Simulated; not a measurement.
# C2PtRb2, LDA: a self-consistent calculation at fixed positions

Program: an electronic-structure code (development build), plane waves with its own PAW datasets. The cell matches entry 1526414 of the Crystallography Open Database, at 0.997 times its volume per atom.

## Input

Lengths are in Å, energies in eV and positions fractional. Keys for the starting density, mixing and convergence are left out.

```yaml
crystal:
  lattice:
    - [5.36265203, 0.0, 0.0]
    - [-2.68132602, 4.6441957, 0.0]
    - [0.0, 0.0, 5.21851727]
  atoms:
    - { symbol: C, position: [0.0, 0.0, 0.3794] }
    - { symbol: C, position: [0.0, 0.0, 0.6206] }
    - { symbol: Pt, position: [0.0, 0.0, 0.0] }
    - { symbol: Rb, position: [0.3333, 0.6667, 0.2758] }
    - { symbol: Rb, position: [0.6667, 0.3333, 0.7242] }
kpoints:
  mp_grid: { grid: [4, 4, 4], shift: [0.0, 0.0, 0.0] }
magnetization:
  spin_polarized: false
scf:
  occupations: { method: fermi_dirac }
hamiltonian:
  pseudopotentials: { kind: paw }
  xc: lda
basis:
  ecutwfc: 420
```

## Result

- Free energy: -19072.4782 eV per cell, -3814.4956 eV per atom (its zero depends on the PAW datasets)
- Energy extrapolated to zero smearing: -19072.4774 eV per cell
- Valence electrons: 44
- k-points at the start of the run: 24
- Spin: not polarised

Electrons near each atom are the smooth valence density's integral over a sphere (radii in Å: C 1.06, Pt 1.40, Rb 1.40). The spheres may overlap, only waves up to 11 Å⁻¹ are summed, and the values aren't ionic charges.

| Atom | Electrons |
|---|---|
| C 1 | 4.33 |
| C 2 | 4.33 |
| Pt 3 | 17.27 |
| Rb 4 | 7.46 |
| Rb 5 | 7.46 |

Long-wave Fourier components of the smooth valence density, as its integral over the cell times exp(-iG·r), in electrons:

| h k l | d, Å | Re | Im |
|---|---|---|---|
| 0 0 1 | 5.218 | 8.14 | 0.00 |
| 0 1 0 | 4.644 | 14.9 | 0.00 |
| 1 0 0 | 4.644 | 14.9 | 0.00 |
| 1 -1 0 | 4.644 | 14.9 | 0.00 |
| 0 1 1 | 3.469 | 17.6 | 0.00 |
| 0 1 -1 | 3.469 | 0.69 | 0.00 |
| 1 0 1 | 3.469 | 0.69 | 0.00 |
| 1 0 -1 | 3.469 | 17.6 | 0.00 |
| 1 -1 1 | 3.469 | 17.6 | 0.00 |
| 1 -1 -1 | 3.469 | 0.69 | 0.00 |
| 1 1 0 | 2.681 | 20.6 | 0.00 |
| 1 -2 0 | 2.681 | 20.6 | 0.00 |
| 2 -1 0 | 2.681 | 20.6 | 0.00 |
| 0 0 2 | 2.609 | 3.30 | 0.00 |

This state isn't known to be the ground state.
